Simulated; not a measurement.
# La4Ni2O8, revPBE: a self-consistent calculation at fixed positions

Program: an electronic-structure code (development build), plane waves with its own PAW datasets. The cell matches entry 1006131 of the Crystallography Open Database, at 1.001 times its volume per atom.

## Input

Lengths are in Å, energies in eV and positions fractional. Keys for the starting density, mixing and convergence are left out.

```yaml
crystal:
  lattice:
    - [-2.71680685, 0.0, 6.24539502]
    - [0.0, -5.52893499, 0.0]
    - [2.71680685, 0.0, 6.24539502]
  atoms:
    - { symbol: La, position: [0.3637, 0.01, 0.3637] }
    - { symbol: La, position: [0.8637, 0.49, 0.8637] }
    - { symbol: La, position: [0.6363, 0.99, 0.6363] }
    - { symbol: La, position: [0.1363, 0.51, 0.1363] }
    - { symbol: Ni, position: [0.0, 0.0, 0.0] }
    - { symbol: Ni, position: [0.5, 0.5, 0.5] }
    - { symbol: O, position: [0.741, 0.75, 0.241] }
    - { symbol: O, position: [0.759, 0.25, 0.259] }
    - { symbol: O, position: [0.259, 0.25, 0.759] }
    - { symbol: O, position: [0.241, 0.75, 0.741] }
    - { symbol: O, position: [0.1783, 0.956, 0.1783] }
    - { symbol: O, position: [0.6783, 0.544, 0.6783] }
    - { symbol: O, position: [0.8217, 0.044, 0.8217] }
    - { symbol: O, position: [0.3217, 0.456, 0.3217] }
kpoints:
  mp_grid: { grid: [4, 3, 4], shift: [0.0, 0.5, 0.0] }
magnetization:
  spin_polarized: false
scf:
  occupations: { method: fermi_dirac, width: 0.0283 }
  lower_state_search: "off"
hamiltonian:
  pseudopotentials: { kind: paw }
  xc: revpbe
basis:
  ecutwfc: 420
```

## Result

- Free energy: -41279.6070 eV per cell, -2948.5434 eV per atom (its zero depends on the PAW datasets)
- Energy extrapolated to zero smearing: -41279.5965 eV per cell
- Valence electrons: 128
- k-points at the start of the run: 14
- Spin: not polarised

Electrons near each atom are the smooth valence density's integral over a sphere (radii in Å: La 1.40, Ni 1.38, O 0.95). The spheres may overlap, only waves up to 11 Å⁻¹ are summed, and the values aren't ionic charges.

| Atom | Electrons |
|---|---|
| La 1 | 8.28 |
| La 2 | 8.28 |
| La 3 | 8.28 |
| La 4 | 8.28 |
| Ni 5 | 18.26 |
| Ni 6 | 18.26 |
| O 7 | 5.73 |
| O 8 | 5.73 |
| O 9 | 5.73 |
| O 10 | 5.73 |
| O 11 | 5.64 |
| O 12 | 5.64 |
| O 13 | 5.64 |
| O 14 | 5.64 |

Long-wave Fourier components of the smooth valence density, as its integral over the cell times exp(-iG·r), in electrons:

| h k l | d, Å | Re | Im |
|---|---|---|---|
| 1 0 1 | 6.245 | 37.1 | 0.00 |
| 1 1 1 | 4.140 | 3.74 | 0.00 |
| 1 -1 1 | 4.140 | -3.74 | 0.00 |
| 0 1 1 | 3.701 | 23.6 | 0.00 |
| 0 1 -1 | 3.701 | 23.6 | 0.00 |
| 1 1 0 | 3.701 | 23.6 | 0.00 |
| 1 -1 0 | 3.701 | 23.6 | 0.00 |
| 2 0 2 | 3.123 | 24.8 | 0.00 |
| 1 1 2 | 2.837 | 22.2 | 0.00 |
| 1 -1 2 | 2.837 | 22.2 | 0.00 |
| 2 1 1 | 2.837 | 22.2 | 0.00 |
| 2 -1 1 | 2.837 | 22.2 | 0.00 |
| 0 2 0 | 2.764 | 37.6 | 0.00 |
| 2 1 2 | 2.719 | -8.65 | 0.00 |

This state isn't known to be the ground state.
